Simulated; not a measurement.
# Ag2Be4, RPBE: a self-consistent calculation at fixed positions

Program: an electronic-structure code (development build), plane waves with its own PAW datasets. The cell is a known structure type with other elements put in, at an estimated volume, with no exact symmetry. It was generated, and needn't be a real material.

## Input

Lengths are in Å, energies in eV and positions fractional. Keys for the starting density, mixing and convergence are left out.

```yaml
crystal:
  lattice:
    - [-0.02197793, 3.13691768, 3.17277715]
    - [3.14261061, -0.03786001, 3.18865923]
    - [3.20789393, 3.21808408, -0.10314433]
  atoms:
    - { symbol: Ag, position: [0.01282, 0.9986, 0.997516] }
    - { symbol: Ag, position: [0.256966, 0.23857, 0.246355] }
    - { symbol: Be, position: [0.621768, 0.633442, 0.6187] }
    - { symbol: Be, position: [0.133886, 0.621807, 0.614696] }
    - { symbol: Be, position: [0.626465, 0.622307, 0.125816] }
    - { symbol: Be, position: [0.631551, 0.122279, 0.615299] }
kpoints:
  mp_grid: { grid: [5, 5, 5], shift: [0.5, 0.0, 0.5] }
magnetization:
  spin_polarized: false
scf:
  occupations: { method: fermi_dirac }
  lower_state_search: "off"
hamiltonian:
  pseudopotentials: { kind: paw }
  xc: rpbe
basis:
  ecutwfc: 420
```

## Result

- Free energy: -15571.5044 eV per cell, -2595.2507 eV per atom (its zero depends on the PAW datasets)
- Energy extrapolated to zero smearing: -15571.4853 eV per cell
- Valence electrons: 46
- k-points at the start of the run: 63
- Spin: not polarised

Electrons near each atom are the smooth valence density's integral over a sphere (radii in Å: Ag 1.40, Be 1.31). The spheres may overlap, only waves up to 11 Å⁻¹ are summed, and the values aren't ionic charges.

| Atom | Electrons |
|---|---|
| Ag 1 | 18.31 |
| Ag 2 | 18.32 |
| Be 3 | 2.10 |
| Be 4 | 2.10 |
| Be 5 | 2.08 |
| Be 6 | 2.10 |

Long-wave Fourier components of the smooth valence density, as its integral over the cell times exp(-iG·r), in electrons:

| h k l | d, Å | Re | Im |
|---|---|---|---|
| 0 0 1 | 3.796 | 13.4 | -13.0 |
| 0 1 0 | 3.695 | 14.1 | -12.8 |
| 1 0 0 | 3.671 | 12.3 | -14.1 |
| 1 1 1 | 3.638 | 12.2 | 12.1 |
| 1 1 0 | 3.230 | 0.00 | -1.32 |
| 1 0 1 | 3.195 | 0.04 | -0.59 |
| 0 1 1 | 3.185 | 0.04 | -0.94 |
| 0 1 -1 | 2.314 | 20.0 | 0.39 |
| 1 0 -1 | 2.299 | 19.8 | -1.61 |
| 1 1 2 | 2.270 | 19.5 | 0.36 |
| 1 -1 0 | 2.241 | 19.2 | -1.93 |
| 1 2 1 | 2.238 | 19.2 | 0.73 |
| 2 1 1 | 2.231 | 19.1 | -1.23 |
| 1 1 -1 | 1.980 | 8.20 | -8.91 |

This state isn't known to be the ground state.
